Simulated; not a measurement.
# SnCu5, a composed functional: a self-consistent calculation at fixed positions

Program: an electronic-structure code (development build), plane waves with its own PAW datasets. The cell is a known structure type with other elements put in, at an estimated volume. It was generated, and needn't be a real material.

## Input

Lengths are in Å, energies in eV and positions fractional. Keys for the starting density, mixing and convergence are left out.

```yaml
crystal:
  lattice:
    - [0.0, 3.390219, 3.390219]
    - [3.390219, 0.0, 3.390219]
    - [3.390219, 3.390219, 0.0]
  atoms:
    - { symbol: Sn, position: [0.0, 0.0, 0.0] }
    - { symbol: Cu, position: [0.625, 0.625, 0.625] }
    - { symbol: Cu, position: [0.125, 0.625, 0.625] }
    - { symbol: Cu, position: [0.625, 0.625, 0.125] }
    - { symbol: Cu, position: [0.625, 0.125, 0.625] }
    - { symbol: Cu, position: [0.25, 0.25, 0.25] }
kpoints:
  mp_grid: { grid: [5, 5, 5], shift: [0.0, 0.0, 0.0] }
magnetization:
  spin_polarized: false
scf:
  occupations: { method: fermi_dirac, width: 0.1056 }
  lower_state_search: "off"
hamiltonian:
  pseudopotentials: { kind: paw }
  xc: { exchange: r2scan, correlation: pbesol }
basis:
  ecutwfc: 500
```

## Result

- Free energy: -39226.9946 eV per cell, -6537.8324 eV per atom (its zero depends on the PAW datasets)
- Energy extrapolated to zero smearing: -39226.9617 eV per cell
- Valence electrons: 109
- k-points at the start of the run: 10
- Spin: not polarised

Electrons near each atom are the smooth valence density's integral over a sphere (radii in Å: Sn 1.40, Cu 1.40). The spheres may overlap, only waves up to 11 Å⁻¹ are summed, and the values aren't ionic charges.

| Atom | Electrons |
|---|---|
| Sn 1 | 12.32 |
| Cu 2 | 19.05 |
| Cu 3 | 19.05 |
| Cu 4 | 19.05 |
| Cu 5 | 19.05 |
| Cu 6 | 18.53 |

Long-wave Fourier components of the smooth valence density, as its integral over the cell times exp(-iG·r), in electrons:

| h k l | d, Å | Re | Im |
|---|---|---|---|
| 1 1 1 | 3.915 | -13.0 | -6.71 |
| 0 0 1 | 3.915 | -13.0 | 6.71 |
| 0 1 0 | 3.915 | -13.0 | 6.71 |
| 1 0 0 | 3.915 | -13.0 | 6.71 |
| 0 1 1 | 3.390 | -6.38 | 0.00 |
| 1 0 1 | 3.390 | -6.38 | 0.00 |
| 1 1 0 | 3.390 | -6.38 | 0.00 |
| 1 1 2 | 2.397 | 19.5 | 0.00 |
| 1 -1 0 | 2.397 | 19.5 | 0.00 |
| 0 1 -1 | 2.397 | 19.5 | 0.00 |
| 1 0 -1 | 2.397 | 19.5 | 0.00 |
| 1 2 1 | 2.397 | 19.5 | 0.00 |
| 2 1 1 | 2.397 | 19.5 | 0.00 |
| 0 2 1 | 2.044 | 21.7 | 28.0 |

This state isn't known to be the ground state.
